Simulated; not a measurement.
# GaSb, RPBE: a self-consistent calculation at fixed positions

Program: an electronic-structure code (development build), plane waves with its own PAW datasets. The cell matches entry 9008847 of the Crystallography Open Database, at 0.974 times its volume per atom.

## Input

Lengths are in Å, energies in eV and positions fractional. Keys for the starting density, mixing and convergence are left out.

```yaml
crystal:
  lattice:
    - [0.0, 3.032672, 3.032672]
    - [3.032672, 0.0, 3.032672]
    - [3.032672, 3.032672, 0.0]
  atoms:
    - { symbol: Ga, position: [0.0, 0.0, 0.0] }
    - { symbol: Sb, position: [0.25, 0.25, 0.25] }
kpoints:
  mp_grid: { grid: [5, 5, 5], shift: [0.0, 0.0, 0.0] }
magnetization:
  spin_polarized: false
scf:
  occupations: { method: fermi_dirac }
  lower_state_search: "off"
hamiltonian:
  pseudopotentials: { kind: paw }
  xc: rpbe
basis:
  ecutwfc: 420
```

## Result

- Free energy: -10282.0079 eV per cell, -5141.0040 eV per atom (its zero depends on the PAW datasets)
- Energy extrapolated to zero smearing: -10282.0060 eV per cell
- Valence electrons: 28
- k-points at the start of the run: 10
- Spin: not polarised

Electrons near each atom are the smooth valence density's integral over a sphere (radii in Å: Ga 1.40, Sb 1.40). The spheres may overlap, only waves up to 11 Å⁻¹ are summed, and the values aren't ionic charges.

| Atom | Electrons |
|---|---|
| Ga 1 | 12.11 |
| Sb 2 | 13.31 |

Long-wave Fourier components of the smooth valence density, as its integral over the cell times exp(-iG·r), in electrons:

| h k l | d, Å | Re | Im |
|---|---|---|---|
| 0 0 1 | 3.502 | 9.82 | -10.0 |
| 0 1 0 | 3.502 | 9.82 | -10.0 |
| 1 0 0 | 3.502 | 9.82 | -10.0 |
| 1 1 1 | 3.502 | 9.82 | 10.0 |
| 0 1 1 | 3.033 | 0.14 | 0.00 |
| 1 0 1 | 3.033 | 0.14 | 0.00 |
| 1 1 0 | 3.033 | 0.14 | 0.00 |
| 0 1 -1 | 2.144 | 13.6 | 0.00 |
| 1 0 -1 | 2.144 | 13.6 | 0.00 |
| 1 1 2 | 2.144 | 13.6 | 0.00 |
| 1 2 1 | 2.144 | 13.6 | 0.00 |
| 1 -1 0 | 2.144 | 13.6 | 0.00 |
| 2 1 1 | 2.144 | 13.6 | 0.00 |
| 1 1 -1 | 1.829 | 6.38 | -5.16 |

This state isn't known to be the ground state.
